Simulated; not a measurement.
# Al2H8Na2, r2SCAN: a self-consistent calculation at fixed positions

Program: an electronic-structure code (development build), plane waves with its own PAW datasets. The cell is a slab in vacuum. It was generated, and needn't be a real material.

## Input

Lengths are in Å, energies in eV and positions fractional. Keys for the starting density, mixing and convergence are left out.

```yaml
crystal:
  lattice:
    - [4.9823, 0.0, 0.0]
    - [2.487495, -5.934486, 0.0]
    - [0.0, 0.0, 16.093682]
  atoms:
    - { symbol: Al, position: [0.500329, 0.964702, 0.178185] }
    - { symbol: Al, position: [0.206777, 0.535821, 0.253251] }
    - { symbol: H, position: [0.701401, 0.06384, 0.11959] }
    - { symbol: H, position: [0.052436, 0.589773, 0.161171] }
    - { symbol: H, position: [0.180592, 0.165903, 0.193507] }
    - { symbol: H, position: [0.410703, 0.43932, 0.006532] }
    - { symbol: H, position: [0.199452, 0.113242, 0.033174] }
    - { symbol: H, position: [0.682116, 0.91113, 0.264555] }
    - { symbol: H, position: [0.534527, 0.360297, 0.232377] }
    - { symbol: H, position: [0.448078, 0.763281, 0.135106] }
    - { symbol: Na, position: [0.101482, 0.787012, 0.037181] }
    - { symbol: Na, position: [0.819049, 0.369647, 0.106484] }
kpoints:
  mp_grid: { grid: [4, 3, 1], shift: [0.5, 0.0, 0.0] }
magnetization:
  spin_polarized: false
scf:
  occupations: { method: methfessel_paxton, width: 0.0405 }
  lower_state_search: "off"
hamiltonian:
  pseudopotentials: { kind: paw }
  xc: r2scan
basis:
  ecutwfc: 500
```

## Result

- Free energy: -4181.0465 eV per cell, -348.4205 eV per atom (its zero depends on the PAW datasets)
- Energy extrapolated to zero smearing: -4181.0459 eV per cell
- Valence electrons: 32
- k-points at the start of the run: 6
- Spin: not polarised

Electrons near each atom are the smooth valence density's integral over a sphere (radii in Å: Al 1.40, H 0.66, Na 1.40). The spheres may overlap, only waves up to 11 Å⁻¹ are summed, and the values aren't ionic charges.

| Atom | Electrons |
|---|---|
| Al 1 | 2.46 |
| Al 2 | 1.89 |
| H 3 | 0.68 |
| H 4 | 0.69 |
| H 5 | 0.69 |
| H 6 | 0.54 |
| H 7 | 0.54 |
| H 8 | 0.67 |
| H 9 | 0.67 |
| H 10 | 0.71 |
| Na 11 | 8.20 |
| Na 12 | 8.22 |

Long-wave Fourier components of the smooth valence density, as the integral over the cell of the density times exp(-iG·r), in electrons:

| h k l | d, Å | Re | Im |
|---|---|---|---|
| 0 0 1 | 16.094 | 21.0 | -18.3 |
| 0 0 2 | 8.047 | 4.53 | -17.8 |
| 0 1 0 | 5.934 | -2.77 | 1.58 |
| 0 1 1 | 5.568 | -2.94 | 4.29 |
| 0 1 -1 | 5.568 | -0.31 | 0.02 |
| 0 0 3 | 5.365 | -0.42 | -10.1 |
| 0 1 2 | 4.776 | -1.50 | 6.93 |
| 0 1 -2 | 4.776 | 2.24 | 1.64 |
| 1 0 0 | 4.595 | 6.42 | 0.19 |
| 1 1 0 | 4.593 | 6.62 | -0.17 |
| 1 0 1 | 4.418 | 9.23 | -2.07 |
| 1 0 -1 | 4.418 | 4.67 | 0.95 |
| 1 1 1 | 4.417 | 5.95 | -1.81 |
| 1 1 -1 | 4.417 | 8.77 | 0.25 |

This state isn't known to be the ground state.
